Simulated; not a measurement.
# AuCrSe2, a composed functional: a self-consistent calculation at fixed positions

Program: an electronic-structure code (development build), plane waves with its own PAW datasets. The cell is a known structure type with other elements put in, then strained and with its atoms displaced. It was generated, and needn't be a real material.

## Input

Lengths are in Å, energies in eV and positions fractional. Keys for the starting density, mixing and convergence are left out.

```yaml
crystal:
  lattice:
    - [1.792389, 3.144324, -0.069362]
    - [-1.797097, 3.147042, -0.048547]
    - [-1.838293, 0.910058, 7.304383]
  atoms:
    - { symbol: Au, position: [0.825722, 0.341055, 0.501956] }
    - { symbol: Cr, position: [0.343026, 0.308786, 0.009297], spin: 3.0 }
    - { symbol: Se, position: [0.960468, 0.08822, 0.828431] }
    - { symbol: Se, position: [0.711451, 0.557063, 0.172163] }
kpoints:
  mp_grid: { grid: [6, 6, 3], shift: [0, 0, 0] }
magnetization:
  spin_polarized: true
scf:
  occupations: { method: fermi_dirac }
hamiltonian:
  pseudopotentials: { kind: paw }
  xc:
    exchange: pbe
    correlation: pbe
    exx: { coeff: 0.335, omega: 0.324 }
basis:
  ecutwfc: 420
```

## Result

- Free energy: -27473.9421 eV per cell, -6868.4855 eV per atom (its zero depends on the PAW datasets)
- Energy extrapolated to zero smearing: -27473.9419 eV per cell
- Valence electrons: 65
- k-points at the start of the run: 56
- Spin: collinear
- Total spin moment of the cell: about 3.0 μB

Electrons near each atom are the smooth valence density's integral over a sphere (radii in Å: Au 1.40, Cr 1.40, Se 1.40). The spheres may overlap, only waves up to 11 Å⁻¹ are summed, and the values aren't ionic charges. The spin moments are the program's own, from other spheres that don't overlap.

| Atom | Electrons | Spin moment, μB |
|---|---|---|
| Au 1 | 17.91 | -0.01 |
| Cr 2 | 13.59 | 2.82 |
| Se 3 | 15.37 | -0.08 |
| Se 4 | 15.44 | -0.08 |

Long-wave Fourier components of the smooth valence density, as its integral over the cell times exp(-iG·r), in electrons:

| h k l | d, Å | Re | Im |
|---|---|---|---|
| 0 0 1 | 7.309 | 9.44 | -0.55 |
| 0 0 2 | 3.655 | 10.5 | -1.49 |
| 1 1 0 | 3.129 | 9.87 | -17.2 |
| 0 1 1 | 3.085 | 10.8 | 17.9 |
| 1 0 0 | 3.071 | 8.29 | 16.2 |
| 1 0 -1 | 3.019 | -13.2 | -24.0 |
| 0 1 0 | 3.007 | -10.7 | -20.5 |
| 1 1 1 | 2.992 | -13.0 | 21.7 |
| 1 1 -1 | 2.773 | -0.68 | 0.25 |
| 0 1 2 | 2.701 | -2.07 | -0.45 |
| 1 0 1 | 2.675 | -0.17 | 0.31 |
| 1 0 -2 | 2.575 | -9.15 | -14.8 |
| 0 1 -1 | 2.553 | -5.09 | -15.5 |
| 1 1 2 | 2.511 | -9.13 | 14.0 |

This state isn't known to be the ground state.
